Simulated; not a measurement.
# Sm2Se8Ge2K2, PBE: a self-consistent calculation at fixed positions

Program: an electronic-structure code (development build), plane waves with its own PAW datasets. The cell is disordered. It was generated, and needn't be a real material.

## Input

Lengths are in Å, energies in eV and positions fractional. Keys for the starting density, mixing and convergence are left out.

```yaml
crystal:
  lattice:
    - [7.834155, 0.994476, 0.593733]
    - [0.436034, 7.197262, 0.698696]
    - [0.382958, 0.702235, 7.476733]
  atoms:
    - { symbol: Sm, position: [0.055939, 0.106152, 0.724908] }
    - { symbol: Sm, position: [0.704261, 0.465258, 0.91947] }
    - { symbol: Se, position: [0.148324, 0.268389, 0.292735] }
    - { symbol: Se, position: [0.748699, 0.829165, 0.094775] }
    - { symbol: Se, position: [0.053366, 0.664198, 0.925953] }
    - { symbol: Se, position: [0.617361, 0.921687, 0.431531] }
    - { symbol: Ge, position: [0.378969, 0.34962, 0.648372] }
    - { symbol: Ge, position: [0.905081, 0.062041, 0.242933] }
    - { symbol: Se, position: [0.056569, 0.563828, 0.595289] }
    - { symbol: Se, position: [0.558599, 0.935604, 0.799418] }
    - { symbol: Se, position: [0.354218, 0.747593, 0.633426] }
    - { symbol: Se, position: [0.443689, 0.081238, 0.124527] }
    - { symbol: K, position: [0.744925, 0.449463, 0.417276] }
    - { symbol: K, position: [0.315618, 0.663705, 0.225169] }
kpoints:
  mp_grid: { grid: [3, 3, 3], shift: [0.0, 0.0, 0.5] }
magnetization:
  spin_polarized: false
scf:
  occupations: { method: fermi_dirac }
  lower_state_search: "off"
hamiltonian:
  pseudopotentials: { kind: paw }
  xc: pbe
basis:
  ecutwfc: 420
```

## Result

- Free energy: -71900.5632 eV per cell, -5135.7545 eV per atom (its zero depends on the PAW datasets)
- Energy extrapolated to zero smearing: -71899.5907 eV per cell
- Valence electrons: 206
- k-points at the start of the run: 14
- Spin: not polarised

Electrons near each atom are the smooth valence density's integral over a sphere (radii in Å: Sm 1.40, Se 1.40, Ge 1.40, K 1.40). The spheres may overlap, only waves up to 11 Å⁻¹ are summed, and the values aren't ionic charges.

| Atom | Electrons |
|---|---|
| Sm 1 | 13.58 |
| Sm 2 | 13.59 |
| Se 3 | 14.84 |
| Se 4 | 14.90 |
| Se 5 | 14.85 |
| Se 6 | 14.82 |
| Ge 7 | 12.52 |
| Ge 8 | 12.59 |
| Se 9 | 14.84 |
| Se 10 | 14.80 |
| Se 11 | 14.87 |
| Se 12 | 14.80 |
| K 13 | 7.88 |
| K 14 | 7.86 |

Long-wave Fourier components of the smooth valence density, as its integral over the cell times exp(-iG·r), in electrons:

| h k l | d, Å | Re | Im |
|---|---|---|---|
| 1 0 0 | 7.731 | -3.91 | -1.22 |
| 0 0 1 | 7.340 | -1.78 | 7.18 |
| 0 1 0 | 7.006 | 13.7 | 14.4 |
| 1 1 0 | 5.696 | -35.5 | 6.41 |
| 1 0 1 | 5.622 | 15.9 | 16.9 |
| 0 1 1 | 5.563 | -6.04 | -11.6 |
| 1 0 -1 | 5.067 | -13.5 | 24.7 |
| 1 1 1 | 5.057 | -4.30 | 16.3 |
| 1 -1 0 | 4.801 | -11.5 | 25.3 |
| 0 1 -1 | 4.685 | 24.4 | 28.5 |
| 1 -1 -1 | 4.118 | -10.7 | -9.41 |
| 1 1 -1 | 4.094 | -5.87 | -3.00 |
| 1 -1 1 | 3.925 | 18.4 | -43.7 |
| 2 0 0 | 3.865 | 13.3 | -16.2 |

This state isn't known to be the ground state.
